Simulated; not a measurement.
# HoCuSe2, PBEsol: a self-consistent calculation at fixed positions

Program: an electronic-structure code (development build), plane waves with its own PAW datasets. The cell is a known structure type with other elements put in, at an estimated volume. It was generated, and needn't be a real material.

## Input

Lengths are in Å, energies in eV and positions fractional. Keys for the starting density, mixing and convergence are left out.

```yaml
crystal:
  lattice:
    - [4.583469, 0.0, 0.0]
    - [0.0, 4.583469, 0.0]
    - [0.0, 0.0, 3.776628]
  atoms:
    - { symbol: Ho, position: [0.5, 0.5, 0.5] }
    - { symbol: Cu, position: [0.0, 0.0, 0.0] }
    - { symbol: Se, position: [0.0, 0.5, 0.0] }
    - { symbol: Se, position: [0.5, 0.0, 0.0] }
kpoints:
  mp_grid: { grid: [4, 4, 5], shift: [0.5, 0.5, 0.0] }
magnetization:
  spin_polarized: false
scf:
  occupations: { method: fermi_dirac, width: 0.0132 }
  lower_state_search: "off"
hamiltonian:
  pseudopotentials: { kind: paw }
  xc: pbesol
basis:
  ecutwfc: 420
```

## Result

- Free energy: -28646.2858 eV per cell, -7161.5715 eV per atom (its zero depends on the PAW datasets)
- Energy extrapolated to zero smearing: -28646.2699 eV per cell
- Valence electrons: 72
- k-points at the start of the run: 9
- Spin: not polarised

Electrons near each atom are the smooth valence density's integral over a sphere (radii in Å: Ho 1.40, Cu 1.40, Se 1.40). The spheres may overlap, only waves up to 11 Å⁻¹ are summed, and the values aren't ionic charges.

| Atom | Electrons |
|---|---|
| Ho 1 | 19.04 |
| Cu 2 | 18.93 |
| Se 3 | 15.31 |
| Se 4 | 15.31 |

Long-wave Fourier components of the smooth valence density, as its integral over the cell times exp(-iG·r), in electrons:

| h k l | d, Å | Re | Im |
|---|---|---|---|
| 0 1 0 | 4.583 | -0.18 | 0.00 |
| 1 0 0 | 4.583 | -0.18 | 0.00 |
| 0 0 1 | 3.777 | 25.2 | 0.00 |
| 1 1 0 | 3.241 | 6.40 | 0.00 |
| 1 -1 0 | 3.241 | 6.40 | 0.00 |
| 0 1 1 | 2.915 | 27.6 | 0.00 |
| 0 1 -1 | 2.915 | 27.6 | 0.00 |
| 1 0 1 | 2.915 | 27.6 | 0.00 |
| 1 0 -1 | 2.915 | 27.6 | 0.00 |
| 1 1 1 | 2.459 | -17.4 | 0.00 |
| 1 1 -1 | 2.459 | -17.4 | 0.00 |
| 1 -1 1 | 2.459 | -17.4 | 0.00 |
| 1 -1 -1 | 2.459 | -17.4 | 0.00 |
| 0 2 0 | 2.292 | 41.3 | 0.00 |

This state isn't known to be the ground state.
